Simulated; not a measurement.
# Cs2F6Fe2, PBE: a self-consistent calculation at fixed positions

Program: an electronic-structure code (development build), plane waves with its own PAW datasets. The cell is a known structure type with other elements put in, then strained and with its atoms displaced. It was generated, and needn't be a real material.

## Input

Lengths are in Å, energies in eV and positions fractional. Keys for the starting density, mixing and convergence are left out.

```yaml
crystal:
  lattice:
    - [3.194096, 5.420154, -0.05771]
    - [-3.233379, 5.442834, 0.009154]
    - [-0.055735, -0.023368, 5.247632]
  atoms:
    - { symbol: Cs, position: [0.335606, 0.323761, 0.760771] }
    - { symbol: Cs, position: [0.67244, 0.662244, 0.253909] }
    - { symbol: F, position: [0.15396, 0.15809, 0.250325] }
    - { symbol: F, position: [0.845413, 0.306642, 0.743287] }
    - { symbol: F, position: [0.685375, 0.156064, 0.253393] }
    - { symbol: F, position: [0.848251, 0.83683, 0.747171] }
    - { symbol: F, position: [0.16615, 0.685885, 0.258794] }
    - { symbol: F, position: [0.314259, 0.851857, 0.743085] }
    - { symbol: Fe, position: [0.999759, 0.00892, 0.986494] }
    - { symbol: Fe, position: [2.1e-05, 0.999217, 0.506032] }
kpoints:
  mp_grid: { grid: [3, 3, 4], shift: [0.5, 0.0, 0.5] }
magnetization:
  spin_polarized: false
scf:
  occupations: { method: fermi_dirac, width: 0.0249 }
  lower_state_search: "off"
hamiltonian:
  pseudopotentials: { kind: paw }
  xc: pbe
basis:
  ecutwfc: 420
```

## Result

- Free energy: -25154.6254 eV per cell, -2515.4625 eV per atom (its zero depends on the PAW datasets)
- Energy extrapolated to zero smearing: -25154.6064 eV per cell
- Valence electrons: 92
- k-points at the start of the run: 18
- Spin: not polarised

Electrons near each atom are the smooth valence density's integral over a sphere (radii in Å: Cs 1.40, F 0.96, Fe 1.40). The spheres may overlap, only waves up to 11 Å⁻¹ are summed, and the values aren't ionic charges.

| Atom | Electrons |
|---|---|
| Cs 1 | 6.69 |
| Cs 2 | 6.69 |
| F 3 | 6.64 |
| F 4 | 6.65 |
| F 5 | 6.63 |
| F 6 | 6.64 |
| F 7 | 6.63 |
| F 8 | 6.64 |
| Fe 9 | 15.30 |
| Fe 10 | 15.36 |

Long-wave Fourier components of the smooth valence density, as its integral over the cell times exp(-iG·r), in electrons:

| h k l | d, Å | Re | Im |
|---|---|---|---|
| 0 1 0 | 5.549 | 31.9 | -1.17 |
| 1 0 0 | 5.513 | 31.5 | -0.16 |
| 1 1 0 | 5.431 | 31.1 | -1.09 |
| 0 0 1 | 5.247 | -0.97 | 1.66 |
| 1 0 -1 | 3.845 | 0.93 | -2.04 |
| 0 1 1 | 3.838 | -1.30 | 0.88 |
| 1 1 -1 | 3.791 | -2.20 | -1.38 |
| 0 1 -1 | 3.787 | 1.01 | -3.64 |
| 1 0 1 | 3.758 | -1.79 | 1.63 |
| 1 1 1 | 3.757 | 0.95 | 0.50 |
| 1 -1 0 | 3.213 | 19.4 | 0.27 |
| 1 2 0 | 3.164 | 19.1 | -1.71 |
| 2 1 0 | 3.145 | 18.9 | -0.93 |
| 0 2 0 | 2.774 | 3.40 | -1.69 |

This state isn't known to be the ground state.
